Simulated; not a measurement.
# Mg2Ni4, a composed functional: a self-consistent calculation at fixed positions

Program: an electronic-structure code (development build), plane waves with its own PAW datasets. The cell is a known structure type with other elements put in, at an estimated volume. It was generated, and needn't be a real material.

## Input

Lengths are in Å, energies in eV and positions fractional. Keys for the starting density, mixing and convergence are left out.

```yaml
crystal:
  lattice:
    - [0.0, 3.396953, 3.396953]
    - [3.396953, 0.0, 3.396953]
    - [3.396953, 3.396953, 0.0]
  atoms:
    - { symbol: Mg, position: [0.375, 0.375, 0.375] }
    - { symbol: Mg, position: [0.625, 0.625, 0.625] }
    - { symbol: Ni, position: [0.0, 0.0, 0.0] }
    - { symbol: Ni, position: [0.5, 0.0, 0.0] }
    - { symbol: Ni, position: [0.0, 0.0, 0.5] }
    - { symbol: Ni, position: [0.0, 0.5, 0.0] }
kpoints:
  mp_grid: { grid: [5, 5, 5], shift: [0.0, 0.0, 0.0] }
magnetization:
  spin_polarized: false
scf:
  occupations: { method: fermi_dirac }
  lower_state_search: "off"
hamiltonian:
  pseudopotentials: { kind: paw }
  xc: { exchange: r2scan, correlation: pbe }
basis:
  ecutwfc: 500
```

## Result

- Free energy: -27232.1480 eV per cell, -4538.6913 eV per atom (its zero depends on the PAW datasets)
- Energy extrapolated to zero smearing: -27232.0339 eV per cell
- Valence electrons: 92
- k-points at the start of the run: 10
- Spin: not polarised

Electrons near each atom are the smooth valence density's integral over a sphere (radii in Å: Mg 1.40, Ni 1.38). The spheres may overlap, only waves up to 11 Å⁻¹ are summed, and the values aren't ionic charges.

| Atom | Electrons |
|---|---|
| Mg 1 | 9.13 |
| Mg 2 | 9.13 |
| Ni 3 | 17.96 |
| Ni 4 | 17.96 |
| Ni 5 | 17.96 |
| Ni 6 | 17.96 |

Long-wave Fourier components of the smooth valence density, as the integral over the cell of the density times exp(-iG·r), in electrons:

| h k l | d, Å | Re | Im |
|---|---|---|---|
| 0 0 1 | 3.922 | 19.2 | 0.00 |
| 0 1 0 | 3.922 | 19.2 | 0.00 |
| 1 0 0 | 3.922 | 19.2 | 0.00 |
| 1 1 1 | 3.922 | -19.2 | 0.00 |
| 0 1 -1 | 2.402 | 12.7 | 0.00 |
| 1 0 -1 | 2.402 | 12.7 | 0.00 |
| 1 1 2 | 2.402 | -12.7 | 0.00 |
| 1 2 1 | 2.402 | -12.7 | 0.00 |
| 1 -1 0 | 2.402 | 12.7 | 0.00 |
| 2 1 1 | 2.402 | -12.7 | 0.00 |
| 0 1 2 | 2.048 | 29.6 | 0.00 |
| 0 2 1 | 2.048 | 29.6 | 0.00 |
| 1 0 2 | 2.048 | 29.6 | 0.00 |
| 1 1 -1 | 2.048 | -29.6 | 0.00 |

This state isn't known to be the ground state. Spin polarisation was switched off, and a magnetic state may lie much lower.
